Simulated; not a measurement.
# O9P3KNi, PBE: a self-consistent calculation at fixed positions

Program: an electronic-structure code (development build), plane waves with its own PAW datasets. The cell is a slab in vacuum. It was generated, and needn't be a real material.

## Input

Lengths are in Å, energies in eV and positions fractional. Keys for the starting density, mixing and convergence are left out.

```yaml
crystal:
  lattice:
    - [5.986827, 0.0, 0.0]
    - [2.258959, 6.27916, 0.0]
    - [0.0, 0.0, 15.691315]
  atoms:
    - { symbol: O, position: [0.421344, 0.180796, 0.191247] }
    - { symbol: O, position: [0.872447, 0.024008, 0.264795] }
    - { symbol: O, position: [0.815736, 0.076039, 0.089447] }
    - { symbol: P, position: [0.222773, 0.237019, 0.143594] }
    - { symbol: P, position: [0.345348, 0.54448, 0.041959] }
    - { symbol: P, position: [0.057717, 0.96993, 0.04509] }
    - { symbol: O, position: [0.248868, 0.00443, 0.097715] }
    - { symbol: O, position: [0.246059, 0.370016, 0.057518] }
    - { symbol: O, position: [0.129868, 0.726621, 0.069742] }
    - { symbol: K, position: [0.69288, 0.763446, 0.187868] }
    - { symbol: O, position: [0.979748, 0.339255, 0.176889] }
    - { symbol: O, position: [0.53722, 0.513646, 0.096022] }
    - { symbol: O, position: [0.581372, 0.487818, 0.270136] }
    - { symbol: Ni, position: [0.687632, 0.284149, 0.183206] }
kpoints:
  mp_grid: { grid: [3, 3, 1], shift: [0.0, 0.5, 0.0] }
magnetization:
  spin_polarized: false
scf:
  occupations: { method: fermi_dirac, width: 0.0191 }
  lower_state_search: "off"
hamiltonian:
  pseudopotentials: { kind: paw }
  xc: pbe
basis:
  ecutwfc: 420
```

## Result

- Free energy: -14741.7870 eV per cell, -1052.9848 eV per atom (its zero depends on the PAW datasets)
- Energy extrapolated to zero smearing: -14741.7622 eV per cell
- Valence electrons: 96
- k-points at the start of the run: 5
- Spin: not polarised

Electrons near each atom are the smooth valence density's integral over a sphere (radii in Å: O 0.95, P 1.39, K 1.40, Ni 1.38). The spheres may overlap, only waves up to 11 Å⁻¹ are summed, and the values aren't ionic charges.

| Atom | Electrons |
|---|---|
| O 1 | 6.11 |
| O 2 | 5.26 |
| O 3 | 5.84 |
| P 4 | 10.13 |
| P 5 | 9.61 |
| P 6 | 8.35 |
| O 7 | 6.08 |
| O 8 | 6.10 |
| O 9 | 6.14 |
| K 10 | 7.89 |
| O 11 | 5.94 |
| O 12 | 6.05 |
| O 13 | 5.35 |
| Ni 14 | 18.11 |

Long-wave Fourier components of the smooth valence density, as the integral over the cell of the density times exp(-iG·r), in electrons:

| h k l | d, Å | Re | Im |
|---|---|---|---|
| 0 0 1 | 15.691 | 51.7 | -67.8 |
| 0 0 2 | 7.846 | -15.5 | -56.5 |
| 0 1 0 | 6.279 | -2.80 | -22.6 |
| 0 1 1 | 5.830 | -21.9 | -6.96 |
| 0 1 -1 | 5.830 | 19.3 | -10.6 |
| 1 0 0 | 5.633 | -6.44 | 10.5 |
| 1 0 1 | 5.302 | 17.7 | 1.48 |
| 1 0 -1 | 5.302 | -17.6 | -14.3 |
| 0 0 3 | 5.230 | -26.2 | -10.8 |
| 1 1 0 | 5.148 | 23.0 | 5.08 |
| 0 1 2 | 4.902 | -15.4 | 15.2 |
| 0 1 -2 | 4.902 | 16.4 | 13.7 |
| 1 1 1 | 4.891 | 11.7 | -10.8 |
| 1 1 -1 | 4.891 | 9.72 | 19.9 |

This state isn't known to be the ground state. Spin polarisation was switched off, and a magnetic state may lie much lower.
